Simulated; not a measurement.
# Rh6P4Mg, PBE: a self-consistent calculation at fixed positions

Program: an electronic-structure code (development build), plane waves with its own PAW datasets. The cell is strained, with displaced atoms. It was generated, and needn't be a real material.

## Input

Lengths are in Å, energies in eV and positions fractional. Keys for the starting density, mixing and convergence are left out.

```yaml
crystal:
  lattice:
    - [3.512856, 6.098088, -0.031639]
    - [-3.641055, 6.172103, 0.060955]
    - [-0.046356, 0.008474, 3.52152]
  atoms:
    - { symbol: Rh, position: [0.197147, 0.619145, 0.46443] }
    - { symbol: Rh, position: [0.608139, 0.187497, 0.485022] }
    - { symbol: Rh, position: [0.208938, 0.191059, 0.465369] }
    - { symbol: Rh, position: [0.525955, 0.936956, 0.99816] }
    - { symbol: Rh, position: [0.910273, 0.55724, 0.013512] }
    - { symbol: Rh, position: [0.549553, 0.532376, 0.004025] }
    - { symbol: P, position: [0.330271, 0.326008, 0.025868] }
    - { symbol: Mg, position: [0.984074, 0.998989, 0.976534] }
    - { symbol: P, position: [0.812018, 0.358321, 0.496059] }
    - { symbol: P, position: [0.377225, 0.813946, 0.503029] }
    - { symbol: P, position: [0.807679, 0.826408, 0.49381] }
kpoints:
  mp_grid: { grid: [3, 3, 5], shift: [0.0, 0.0, 0.5] }
magnetization:
  spin_polarized: false
scf:
  occupations: { method: fermi_dirac, width: 0.067 }
  lower_state_search: "off"
hamiltonian:
  pseudopotentials: { kind: paw }
  xc: pbe
basis:
  ecutwfc: 420
```

## Result

- Free energy: -43371.2043 eV per cell, -3942.8368 eV per atom (its zero depends on the PAW datasets)
- Energy extrapolated to zero smearing: -43371.1606 eV per cell
- Valence electrons: 132
- k-points at the start of the run: 23
- Spin: not polarised

Electrons near each atom are the smooth valence density's integral over a sphere (radii in Å: Rh 1.40, P 1.39, Mg 1.40). The spheres may overlap, only waves up to 11 Å⁻¹ are summed, and the values aren't ionic charges.

| Atom | Electrons |
|---|---|
| Rh 1 | 16.51 |
| Rh 2 | 16.72 |
| Rh 3 | 16.66 |
| Rh 4 | 16.66 |
| Rh 5 | 16.46 |
| Rh 6 | 16.54 |
| P 7 | 5.33 |
| Mg 8 | 8.93 |
| P 9 | 5.01 |
| P 10 | 5.07 |
| P 11 | 5.14 |

Long-wave Fourier components of the smooth valence density, as its integral over the cell times exp(-iG·r), in electrons:

| h k l | d, Å | Re | Im |
|---|---|---|---|
| 0 1 0 | 6.234 | -6.82 | -2.90 |
| 1 1 0 | 6.134 | -10.7 | 5.45 |
| 1 0 0 | 6.123 | -12.4 | -2.19 |
| 1 2 0 | 3.582 | -8.69 | 2.97 |
| 1 -1 0 | 3.575 | -7.10 | -4.89 |
| 0 0 1 | 3.521 | 3.32 | -7.04 |
| 2 1 0 | 3.519 | -4.32 | 3.27 |
| 0 2 0 | 3.117 | 14.3 | -23.8 |
| 0 1 1 | 3.099 | -6.81 | 22.6 |
| 1 0 -1 | 3.079 | -0.04 | 21.6 |
| 2 2 0 | 3.067 | 16.0 | 19.6 |
| 2 0 0 | 3.062 | 11.4 | -15.6 |
| 1 1 1 | 3.059 | -3.18 | -17.3 |
| 1 1 -1 | 3.048 | -6.54 | -22.1 |

This state isn't known to be the ground state.
